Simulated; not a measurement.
# Zn2O2CaAsP, HSE06: a self-consistent calculation at fixed positions

Program: an electronic-structure code (development build), plane waves with its own PAW datasets. The cell is a crystal's, with a point defect. It was generated, and needn't be a real material.

## Input

Lengths are in Å, energies in eV and positions fractional. Keys for the starting density, mixing and convergence are left out.

```yaml
crystal:
  lattice:
    - [2.696065, 4.66678, -0.006212]
    - [-2.598632, 4.610527, -0.067476]
    - [0.090713, -0.062994, 7.771693]
  atoms:
    - { symbol: Zn, position: [0.664927, 0.674053, 0.700441] }
    - { symbol: Zn, position: [0.333891, 0.334508, 0.299425] }
    - { symbol: O, position: [0.666082, 0.667585, 0.447431] }
    - { symbol: O, position: [0.332945, 0.333149, 0.551547] }
    - { symbol: Ca, position: [0.004365, 0.997944, 0.999716] }
    - { symbol: As, position: [0.669249, 0.660831, 0.24907] }
    - { symbol: P, position: [0.340035, 0.331709, 0.744599] }
kpoints:
  mp_grid: { grid: [2, 2, 1], shift: [0, 0, 0] }
magnetization:
  spin_polarized: false
scf:
  occupations: { method: methfessel_paxton, width: 0.0293 }
hamiltonian:
  pseudopotentials: { kind: paw }
  xc: hse06
basis:
  ecutwfc: 420
```

## Result

The hybrid ran on the mesh above. Its free energy and density were then corrected to a 4×4×3 mesh, by adding the change that a PBE run showed between the two meshes.

- Free energy: -15199.8052 eV per cell, -2171.4007 eV per atom (its zero depends on the PAW datasets)
- Valence electrons: 66
- k-points at the start of the run: 4
- Spin: not polarised

Electrons near each atom are the smooth valence density's integral over a sphere (radii in Å: Zn 1.40, O 0.95, Ca 1.40, As 1.40, P 1.39). The spheres may overlap, only waves up to 11 Å⁻¹ are summed, and the values aren't ionic charges.

| Atom | Electrons |
|---|---|
| Zn 1 | 10.98 |
| Zn 2 | 11.01 |
| O 3 | 5.99 |
| O 4 | 5.93 |
| Ca 5 | 8.17 |
| As 6 | 15.11 |
| P 7 | 5.59 |

Long-wave Fourier components of the smooth valence density, as its integral over the cell times exp(-iG·r), in electrons:

| h k l | d, Å | Re | Im |
|---|---|---|---|
| 0 0 1 | 7.769 | -9.06 | -9.68 |
| 1 0 0 | 4.640 | -16.1 | 7.85 |
| 1 1 0 | 4.637 | -16.0 | -7.89 |
| 0 1 0 | 4.555 | -15.9 | 8.06 |
| 1 1 -1 | 4.011 | 14.3 | -4.29 |
| 1 0 1 | 4.005 | 14.0 | 4.13 |
| 0 1 -1 | 3.979 | 15.1 | -5.18 |
| 1 0 -1 | 3.962 | 14.8 | -4.20 |
| 1 1 1 | 3.954 | 14.6 | 3.70 |
| 0 0 2 | 3.885 | -15.0 | -0.26 |
| 0 1 1 | 3.882 | 13.1 | 5.41 |
| 1 1 -2 | 3.002 | 18.3 | 6.70 |
| 0 1 -2 | 2.998 | 10.9 | -6.98 |
| 1 0 2 | 2.997 | 18.4 | -7.30 |

This state isn't known to be the ground state.
